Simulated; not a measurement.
# Ca2Cl2Se2, r2SCAN: a self-consistent calculation at fixed positions

Program: an electronic-structure code (development build), plane waves with its own PAW datasets. The cell is a known structure type with other elements put in, then strained and with its atoms displaced. It was generated, and needn't be a real material.

## Input

Lengths are in Å, energies in eV and positions fractional. Keys for the starting density, mixing and convergence are left out.

```yaml
crystal:
  lattice:
    - [4.219928, 0.054605, -0.011906]
    - [0.054605, 4.217236, -0.002651]
    - [-0.020847, -0.004642, 7.444831]
  atoms:
    - { symbol: Ca, position: [0.266404, 0.254878, 0.18671] }
    - { symbol: Ca, position: [0.737529, 0.766486, 0.777948] }
    - { symbol: Cl, position: [0.311426, 0.307331, 0.620193] }
    - { symbol: Cl, position: [0.735509, 0.747125, 0.368316] }
    - { symbol: Se, position: [0.737053, 0.275738, 0.009447] }
    - { symbol: Se, position: [0.195725, 0.80945, 0.997688] }
kpoints:
  mp_grid: { grid: [4, 4, 3], shift: [0.5, 0.0, 0.5] }
magnetization:
  spin_polarized: false
scf:
  occupations: { method: fermi_dirac }
  lower_state_search: "off"
hamiltonian:
  pseudopotentials: { kind: paw }
  xc: r2scan
basis:
  ecutwfc: 500
```

## Result

- Free energy: -16774.5497 eV per cell, -2795.7583 eV per atom (its zero depends on the PAW datasets)
- Energy extrapolated to zero smearing: -16774.5361 eV per cell
- Valence electrons: 66
- k-points at the start of the run: 24
- Spin: not polarised

Electrons near each atom are the smooth valence density's integral over a sphere (radii in Å: Ca 1.40, Cl 1.28, Se 1.40). The spheres may overlap, only waves up to 11 Å⁻¹ are summed, and the values aren't ionic charges.

| Atom | Electrons |
|---|---|
| Ca 1 | 8.87 |
| Ca 2 | 8.57 |
| Cl 3 | 6.22 |
| Cl 4 | 6.21 |
| Se 5 | 15.26 |
| Se 6 | 15.27 |

Long-wave Fourier components of the smooth valence density, as its integral over the cell times exp(-iG·r), in electrons:

| h k l | d, Å | Re | Im |
|---|---|---|---|
| 0 0 1 | 7.445 | 25.7 | -0.47 |
| 1 0 0 | 4.219 | -0.39 | 1.02 |
| 0 1 0 | 4.216 | 1.27 | -0.48 |
| 0 0 2 | 3.722 | 13.6 | -3.53 |
| 1 0 -1 | 3.679 | 9.50 | -0.13 |
| 0 1 -1 | 3.671 | 10.7 | -2.03 |
| 0 1 1 | 3.667 | -3.24 | -2.10 |
| 1 0 1 | 3.662 | -0.99 | -1.39 |
| 1 1 0 | 3.022 | 4.56 | 1.69 |
| 1 -1 0 | 2.944 | -0.89 | -8.97 |
| 1 1 -1 | 2.804 | 23.0 | -2.11 |
| 1 0 -2 | 2.799 | 13.6 | -2.64 |
| 1 1 1 | 2.795 | 20.4 | -2.32 |
| 0 1 -2 | 2.792 | 15.0 | -3.83 |

This state isn't known to be the ground state.
